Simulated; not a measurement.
# O3Sn4, r2SCAN: a self-consistent calculation at fixed positions

Program: an electronic-structure code (development build), plane waves with its own PAW datasets. The cell is a crystal's, with a point defect. It was generated, and needn't be a real material.

## Input

Lengths are in Å, energies in eV and positions fractional. Keys for the starting density, mixing and convergence are left out.

```yaml
crystal:
  lattice:
    - [3.775943, -0.039597, -4.770199]
    - [-0.007908, 3.725143, 0.024978]
    - [3.773803, 0.023782, 4.768513]
  atoms:
    - { symbol: O, position: [0.020158, 0.960095, 0.002799] }
    - { symbol: O, position: [0.48249, 0.993084, 0.469433] }
    - { symbol: O, position: [0.750705, 0.517712, 0.768074] }
    - { symbol: Sn, position: [0.127708, 0.98281, 0.36681] }
    - { symbol: Sn, position: [0.633009, 0.028179, 0.862763] }
    - { symbol: Sn, position: [0.094226, 0.505806, 0.87875] }
    - { symbol: Sn, position: [0.612171, 0.458809, 0.374918] }
kpoints:
  mp_grid: { grid: [3, 5, 3], shift: [0.0, 0.5, 0.0] }
magnetization:
  spin_polarized: false
scf:
  occupations: { method: fermi_dirac }
  lower_state_search: "off"
hamiltonian:
  pseudopotentials: { kind: paw }
  xc: r2scan
total_charge: 1
basis:
  ecutwfc: 500
```

## Result

- Free energy: -25868.3265 eV per cell, -3695.4752 eV per atom (its zero depends on the PAW datasets)
- Energy extrapolated to zero smearing: -25868.3035 eV per cell
- Valence electrons: 73
- k-points at the start of the run: 23
- Spin: not polarised

Electrons near each atom are the smooth valence density's integral over a sphere (radii in Å: O 0.95, Sn 1.40). The spheres may overlap, only waves up to 11 Å⁻¹ are summed, and the values aren't ionic charges.

| Atom | Electrons |
|---|---|
| O 1 | 5.78 |
| O 2 | 5.74 |
| O 3 | 5.79 |
| Sn 4 | 12.12 |
| Sn 5 | 12.18 |
| Sn 6 | 12.39 |
| Sn 7 | 12.13 |

Long-wave Fourier components of the smooth valence density, as its integral over the cell times exp(-iG·r), in electrons:

| h k l | d, Å | Re | Im |
|---|---|---|---|
| 1 0 0 | 5.921 | 1.09 | 5.51 |
| 0 0 1 | 5.918 | 0.77 | 4.35 |
| 1 0 -1 | 4.769 | 20.9 | -0.22 |
| 1 0 1 | 3.775 | 4.53 | 3.13 |
| 0 1 0 | 3.725 | 4.89 | -0.70 |
| 1 -1 0 | 3.169 | -3.67 | -10.5 |
| 0 1 1 | 3.160 | -1.44 | -4.35 |
| 0 1 -1 | 3.145 | -0.70 | 6.63 |
| 1 1 0 | 3.136 | 2.13 | -1.61 |
| 2 0 0 | 2.960 | 7.47 | -31.6 |
| 0 0 2 | 2.959 | 2.63 | 34.6 |
| 1 -1 -1 | 2.955 | 4.68 | 28.4 |
| 2 0 -1 | 2.931 | 0.70 | 2.97 |
| 1 0 -2 | 2.930 | 2.50 | -4.93 |

This state isn't known to be the ground state.
